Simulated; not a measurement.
# Ge6Lu6Ir4, r2SCAN: a self-consistent calculation at fixed positions

Program: an electronic-structure code (development build), plane waves with its own PAW datasets. The cell matches entry 1537054 of the Crystallography Open Database, at 0.976 times its volume per atom.

## Input

Lengths are in Å, energies in eV and positions fractional. Keys for the starting density, mixing and convergence are left out.

```yaml
crystal:
  lattice:
    - [4.230429, 0.0, 0.0]
    - [2.115214, -5.054197, 0.0]
    - [0.0, 0.0, -13.875608]
  atoms:
    - { symbol: Ge, position: [0.848, 0.304, 0.75] }
    - { symbol: Ge, position: [0.152, 0.696, 0.25] }
    - { symbol: Lu, position: [0.41515, 0.1697, 0.88946] }
    - { symbol: Lu, position: [0.58485, 0.8303, 0.38946] }
    - { symbol: Lu, position: [0.58485, 0.8303, 0.11054] }
    - { symbol: Lu, position: [0.41515, 0.1697, 0.61054] }
    - { symbol: Ir, position: [0.70089, 0.59822, 0.898] }
    - { symbol: Ir, position: [0.29911, 0.40178, 0.398] }
    - { symbol: Ir, position: [0.29911, 0.40178, 0.102] }
    - { symbol: Ir, position: [0.70089, 0.59822, 0.602] }
    - { symbol: Ge, position: [0.122, 0.756, 0.96474] }
    - { symbol: Ge, position: [0.878, 0.244, 0.46474] }
    - { symbol: Ge, position: [0.878, 0.244, 0.03526] }
    - { symbol: Ge, position: [0.122, 0.756, 0.53526] }
    - { symbol: Lu, position: [0.14125, 0.7175, 0.75] }
    - { symbol: Lu, position: [0.85875, 0.2825, 0.25] }
kpoints:
  mp_grid: { grid: [5, 4, 2], shift: [0.5, 0.0, 0.5] }
magnetization:
  spin_polarized: false
scf:
  occupations: { method: fermi_dirac }
  lower_state_search: "off"
hamiltonian:
  pseudopotentials: { kind: paw }
  xc: r2scan
basis:
  ecutwfc: 500
```

## Result

- Free energy: -162090.4253 eV per cell, -10130.6516 eV per atom (its zero depends on the PAW datasets)
- Energy extrapolated to zero smearing: -162090.3275 eV per cell
- Valence electrons: 302
- k-points at the start of the run: 11
- Spin: not polarised

Electrons near each atom are the smooth valence density's integral over a sphere (radii in Å: Ge 1.40, Lu 1.40, Ir 1.40). The spheres may overlap, only waves up to 11 Å⁻¹ are summed, and the values aren't ionic charges.

| Atom | Electrons |
|---|---|
| Ge 1 | 13.34 |
| Ge 2 | 13.34 |
| Lu 3 | 22.94 |
| Lu 4 | 22.94 |
| Lu 5 | 22.94 |
| Lu 6 | 22.94 |
| Ir 7 | 16.30 |
| Ir 8 | 16.30 |
| Ir 9 | 16.30 |
| Ir 10 | 16.30 |
| Ge 11 | 13.40 |
| Ge 12 | 13.40 |
| Ge 13 | 13.40 |
| Ge 14 | 13.40 |
| Lu 15 | 22.89 |
| Lu 16 | 22.89 |

Long-wave Fourier components of the smooth valence density, as its integral over the cell times exp(-iG·r), in electrons:

| h k l | d, Å | Re | Im |
|---|---|---|---|
| 0 0 2 | 6.938 | 8.88 | 0.00 |
| 0 1 0 | 5.054 | -19.3 | 0.00 |
| 0 1 1 | 4.749 | -1.04 | 0.00 |
| 0 1 -1 | 4.749 | 1.04 | 0.00 |
| 0 1 2 | 4.085 | 12.4 | 0.00 |
| 0 1 -2 | 4.085 | 12.4 | 0.00 |
| 1 0 0 | 3.902 | -13.3 | 0.00 |
| 1 1 0 | 3.902 | -13.3 | 0.00 |
| 1 0 1 | 3.757 | 16.3 | 0.00 |
| 1 0 -1 | 3.757 | -16.3 | 0.00 |
| 1 1 1 | 3.757 | -16.3 | 0.00 |
| 1 1 -1 | 3.757 | 16.3 | 0.00 |
| 0 0 4 | 3.469 | -23.0 | 0.00 |
| 0 1 3 | 3.412 | 22.5 | 0.00 |

This state isn't known to be the ground state.
